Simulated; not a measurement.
# SrNb3O6, r2SCAN: a self-consistent calculation at fixed positions

Program: an electronic-structure code (development build), plane waves with its own PAW datasets. The cell is a known structure type with other elements put in, at an estimated volume. It was generated, and needn't be a real material.

## Input

Lengths are in Å, energies in eV and positions fractional. Keys for the starting density, mixing and convergence are left out.

```yaml
crystal:
  lattice:
    - [5.554931, 3.207141, 1.132014]
    - [-5.554931, 3.207141, 1.132014]
    - [0.0, -6.414283, 1.132014]
  atoms:
    - { symbol: Sr, position: [0.7871, 0.7871, 0.7871] }
    - { symbol: Nb, position: [0.2862, 0.2863, 0.7965] }
    - { symbol: Nb, position: [0.7965, 0.2862, 0.2863] }
    - { symbol: Nb, position: [0.2863, 0.7965, 0.2862] }
    - { symbol: O, position: [0.0235, 0.7626, 0.5386] }
    - { symbol: O, position: [0.5386, 0.0235, 0.7626] }
    - { symbol: O, position: [0.7626, 0.5386, 0.0235] }
    - { symbol: O, position: [0.5386, 0.7626, 0.0235] }
    - { symbol: O, position: [0.7626, 0.0235, 0.5386] }
    - { symbol: O, position: [0.0235, 0.5386, 0.7626] }
kpoints:
  mp_grid: { grid: [6, 6, 6], shift: [0.0, 0.0, 0.0] }
magnetization:
  spin_polarized: false
scf:
  occupations: { method: fermi_dirac }
  lower_state_search: "off"
hamiltonian:
  pseudopotentials: { kind: paw }
  xc: r2scan
basis:
  ecutwfc: 500
```

## Result

- Free energy: -20656.5565 eV per cell, -2065.6557 eV per atom (its zero depends on the PAW datasets)
- Energy extrapolated to zero smearing: -20656.4726 eV per cell
- Valence electrons: 85
- k-points at the start of the run: 40
- Spin: not polarised

Electrons near each atom are the smooth valence density's integral over a sphere (radii in Å: Sr 1.40, Nb 1.40, O 0.95). The spheres may overlap, only waves up to 11 Å⁻¹ are summed, and the values aren't ionic charges.

| Atom | Electrons |
|---|---|
| Sr 1 | 8.14 |
| Nb 2 | 11.97 |
| Nb 3 | 11.97 |
| Nb 4 | 11.97 |
| O 5 | 5.85 |
| O 6 | 5.85 |
| O 7 | 5.85 |
| O 8 | 5.85 |
| O 9 | 5.85 |
| O 10 | 5.85 |

Long-wave Fourier components of the smooth valence density, as its integral over the cell times exp(-iG·r), in electrons:

| h k l | d, Å | Re | Im |
|---|---|---|---|
| 0 1 -1 | 5.555 | -12.7 | 0.01 |
| 1 0 -1 | 5.555 | -12.7 | -0.01 |
| 1 -1 0 | 5.555 | -12.7 | 0.01 |
| 1 -2 1 | 3.207 | 4.11 | -0.70 |
| 1 1 -2 | 3.207 | 4.11 | -0.70 |
| 2 -1 -1 | 3.207 | 4.11 | 0.70 |
| 0 1 0 | 3.202 | 0.89 | 7.97 |
| 1 0 0 | 3.202 | 0.89 | 7.97 |
| 0 0 1 | 3.202 | 0.89 | 7.97 |
| 0 2 -2 | 2.777 | 14.2 | 0.00 |
| 2 0 -2 | 2.777 | 14.2 | 0.00 |
| 2 -2 0 | 2.777 | 14.2 | 0.00 |
| 1 1 -1 | 2.774 | 6.86 | 13.1 |
| 1 -1 1 | 2.774 | 6.86 | 13.1 |

This state isn't known to be the ground state.
